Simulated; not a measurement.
# Mg24Dy8, a composed functional: a self-consistent calculation at fixed positions

Program: an electronic-structure code (development build), plane waves with its own PAW datasets. The cell is a slab in vacuum. It was generated, and needn't be a real material.

## Input

Lengths are in Å, energies in eV and positions fractional. Keys for the starting density, mixing and convergence are left out.

```yaml
crystal:
  lattice:
    - [7.224493, 0.0, 0.0]
    - [-0.193382, -4.961964, 0.0]
    - [0.0, 0.0, 28.846028]
  atoms:
    - { symbol: Mg, position: [0.763177, 0.746582, 0.036138] }
    - { symbol: Mg, position: [0.219736, 0.262014, 0.129191] }
    - { symbol: Mg, position: [0.755295, 0.713441, 0.218839] }
    - { symbol: Mg, position: [0.223432, 0.256739, 0.316594] }
    - { symbol: Mg, position: [0.699521, 0.741772, 0.395677] }
    - { symbol: Mg, position: [0.184181, 0.226397, 0.489476] }
    - { symbol: Mg, position: [0.676471, 0.74013, 0.578989] }
    - { symbol: Mg, position: [0.201175, 0.197888, 0.672067] }
    - { symbol: Mg, position: [0.479013, 0.241584, 0.049501] }
    - { symbol: Mg, position: [0.98286, 0.777701, 0.133955] }
    - { symbol: Mg, position: [0.484387, 0.201852, 0.218441] }
    - { symbol: Mg, position: [0.976876, 0.753938, 0.304053] }
    - { symbol: Mg, position: [0.468348, 0.228114, 0.403751] }
    - { symbol: Mg, position: [0.981174, 0.714526, 0.492848] }
    - { symbol: Mg, position: [0.448581, 0.237426, 0.578217] }
    - { symbol: Mg, position: [0.934443, 0.736741, 0.671814] }
    - { symbol: Mg, position: [0.999519, 0.220508, 0.042293] }
    - { symbol: Mg, position: [0.475278, 0.76832, 0.137843] }
    - { symbol: Mg, position: [0.953365, 0.231978, 0.220264] }
    - { symbol: Mg, position: [0.458777, 0.719105, 0.309259] }
    - { symbol: Mg, position: [0.950723, 0.239978, 0.400008] }
    - { symbol: Mg, position: [0.448312, 0.699453, 0.498018] }
    - { symbol: Mg, position: [0.95173, 0.212591, 0.571807] }
    - { symbol: Mg, position: [0.409857, 0.71997, 0.674843] }
    - { symbol: Dy, position: [0.235573, 0.803728, 0.043086] }
    - { symbol: Dy, position: [0.719921, 0.243719, 0.135241] }
    - { symbol: Dy, position: [0.206996, 0.696091, 0.221219] }
    - { symbol: Dy, position: [0.716183, 0.212304, 0.311189] }
    - { symbol: Dy, position: [0.229873, 0.744697, 0.39271] }
    - { symbol: Dy, position: [0.697651, 0.206101, 0.491898] }
    - { symbol: Dy, position: [0.199995, 0.677516, 0.583457] }
    - { symbol: Dy, position: [0.685136, 0.247601, 0.669566] }
kpoints:
  mp_grid: { grid: [3, 4, 1], shift: [0.0, 0.0, 0.0] }
magnetization:
  spin_polarized: false
scf:
  occupations: { method: fermi_dirac }
  lower_state_search: "off"
hamiltonian:
  pseudopotentials: { kind: paw }
  xc:
    exchange: { pbe: { weight: 1.0, kappa: 0.977, mu: 0.2566 } }
    correlation: { pbe: { weight: 1.0, beta: 0.0511 } }
basis:
  ecutwfc: 420
```

## Result

- Free energy: -131635.9305 eV per cell, -4113.6228 eV per atom (its zero depends on the PAW datasets)
- Energy extrapolated to zero smearing: -131632.6773 eV per cell
- Valence electrons: 400
- k-points at the start of the run: 7
- Spin: not polarised

Electrons near each atom are the smooth valence density's integral over a sphere (radii in Å: Mg 1.40, Dy 1.40). The spheres may overlap, only waves up to 11 Å⁻¹ are summed, and the values aren't ionic charges.

| Atom | Electrons |
|---|---|
| Mg 1 | 8.83 |
| Mg 2 | 8.97 |
| Mg 3 | 9.00 |
| Mg 4 | 8.96 |
| Mg 5 | 8.92 |
| Mg 6 | 8.96 |
| Mg 7 | 8.94 |
| Mg 8 | 8.88 |
| Mg 9 | 8.97 |
| Mg 10 | 9.03 |
| Mg 11 | 8.99 |
| Mg 12 | 9.03 |
| Mg 13 | 9.03 |
| Mg 14 | 8.97 |
| Mg 15 | 9.04 |
| Mg 16 | 8.92 |
| Mg 17 | 8.98 |
| Mg 18 | 9.01 |
| Mg 19 | 9.06 |
| Mg 20 | 9.04 |
| Mg 21 | 8.98 |
| Mg 22 | 9.00 |
| Mg 23 | 9.01 |
| Mg 24 | 8.93 |
| Dy 25 | 17.98 |
| Dy 26 | 18.00 |
| Dy 27 | 17.99 |
| Dy 28 | 17.96 |
| Dy 29 | 17.97 |
| Dy 30 | 17.98 |
| Dy 31 | 18.00 |
| Dy 32 | 17.90 |

Long-wave Fourier components of the smooth valence density, as its integral over the cell times exp(-iG·r), in electrons:

| h k l | d, Å | Re | Im |
|---|---|---|---|
| 0 0 1 | 28.846 | -84.7 | -110 |
| 0 0 2 | 14.423 | 16.9 | -88.2 |
| 0 0 3 | 9.615 | 25.0 | -9.10 |
| 1 0 0 | 7.219 | -1.13 | -4.60 |
| 0 0 4 | 7.212 | -17.5 | -11.2 |
| 1 0 1 | 7.003 | 4.77 | -8.39 |
| 1 0 -1 | 7.003 | 7.89 | 0.44 |
| 1 0 2 | 6.455 | 1.08 | -11.5 |
| 1 0 -2 | 6.455 | 0.45 | -10.5 |
| 1 0 3 | 5.773 | -2.23 | -3.46 |
| 1 0 -3 | 5.773 | -1.78 | -13.8 |
| 0 0 5 | 5.769 | -9.00 | -28.9 |
| 1 0 4 | 5.102 | -3.83 | -0.96 |
| 1 0 -4 | 5.102 | 20.0 | 4.67 |

This state isn't known to be the ground state.
